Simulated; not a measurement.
# NiF5, r2SCAN: a self-consistent calculation at fixed positions

Program: an electronic-structure code (development build), plane waves with its own PAW datasets. The system is an isolated atom, molecule or cluster in a periodic box.

## Input

Lengths are in Å, energies in eV and positions fractional. Keys for the starting density, mixing and convergence are left out.

```yaml
crystal:
  lattice:
    - [15.17447, 0.0, 0.0]
    - [0.0, 15.17447, 0.0]
    - [0.0, 0.0, 15.17447]
  atoms:
    - { symbol: Ni, position: [0.5, 0.5, 0.5], spin: 2 }
    - { symbol: F, position: [0.612367282, 0.5, 0.5] }
    - { symbol: F, position: [0.443816359, 0.59731292, 0.5] }
    - { symbol: F, position: [0.443816359, 0.40268708, 0.5] }
    - { symbol: F, position: [0.5, 0.5, 0.612367282] }
    - { symbol: F, position: [0.5, 0.5, 0.387632718] }
kpoints:
  mp_grid: { grid: [1, 1, 1], shift: [0.0, 0.0, 0.0] }
magnetization:
  spin_polarized: true
scf:
  occupations: { method: gaussian, width: 0.0645 }
hamiltonian:
  pseudopotentials: { kind: paw }
  xc: r2scan
total_charge: 1
basis:
  ecutwfc: 500
```

## Result

- Free energy: -9873.6630 eV per cell, -1645.6105 eV per atom (its zero depends on the PAW datasets)
- Energy extrapolated to zero smearing: -9873.6560 eV per cell
- Valence electrons: 52
- k-points at the start of the run: 1
- Spin: collinear
- Total spin moment of the cell: about 4.0 μB

Electrons near each atom are the smooth valence density's integral over a sphere (radii in Å: Ni 1.38, F 0.96). The spheres may overlap, only waves up to 11 Å⁻¹ are summed, and the values aren't ionic charges. The spin moments are the program's own, from other spheres that don't overlap.

| Atom | Electrons | Spin moment, μB |
|---|---|---|
| Ni 1 | 20.22 | 1.68 |
| F 2 | 6.55 | 0.47 |
| F 3 | 6.54 | 0.51 |
| F 4 | 6.54 | 0.51 |
| F 5 | 6.54 | 0.26 |
| F 6 | 6.54 | 0.26 |

Long-wave Fourier components of the smooth valence density, as its integral over the cell times exp(-iG·r), in electrons:

| h k l | d, Å | Re | Im |
|---|---|---|---|
| 0 0 1 | 15.175 | -48.1 | 0.00 |
| 0 1 0 | 15.175 | -48.9 | 0.00 |
| 1 0 0 | 15.175 | -48.9 | -0.28 |
| 0 1 1 | 10.730 | 45.1 | 0.00 |
| 0 1 -1 | 10.730 | 45.1 | 0.00 |
| 1 0 1 | 10.730 | 45.1 | 0.28 |
| 1 0 -1 | 10.730 | 45.1 | 0.28 |
| 1 1 0 | 10.730 | 46.0 | -0.57 |
| 1 -1 0 | 10.730 | 46.0 | -0.57 |
| 1 1 1 | 8.761 | -42.3 | 0.56 |
| 1 1 -1 | 8.761 | -42.3 | 0.56 |
| 1 -1 1 | 8.761 | -42.3 | 0.56 |
| 1 -1 -1 | 8.761 | -42.3 | 0.56 |
| 0 0 2 | 7.587 | 38.5 | 0.00 |

This state isn't known to be the ground state.
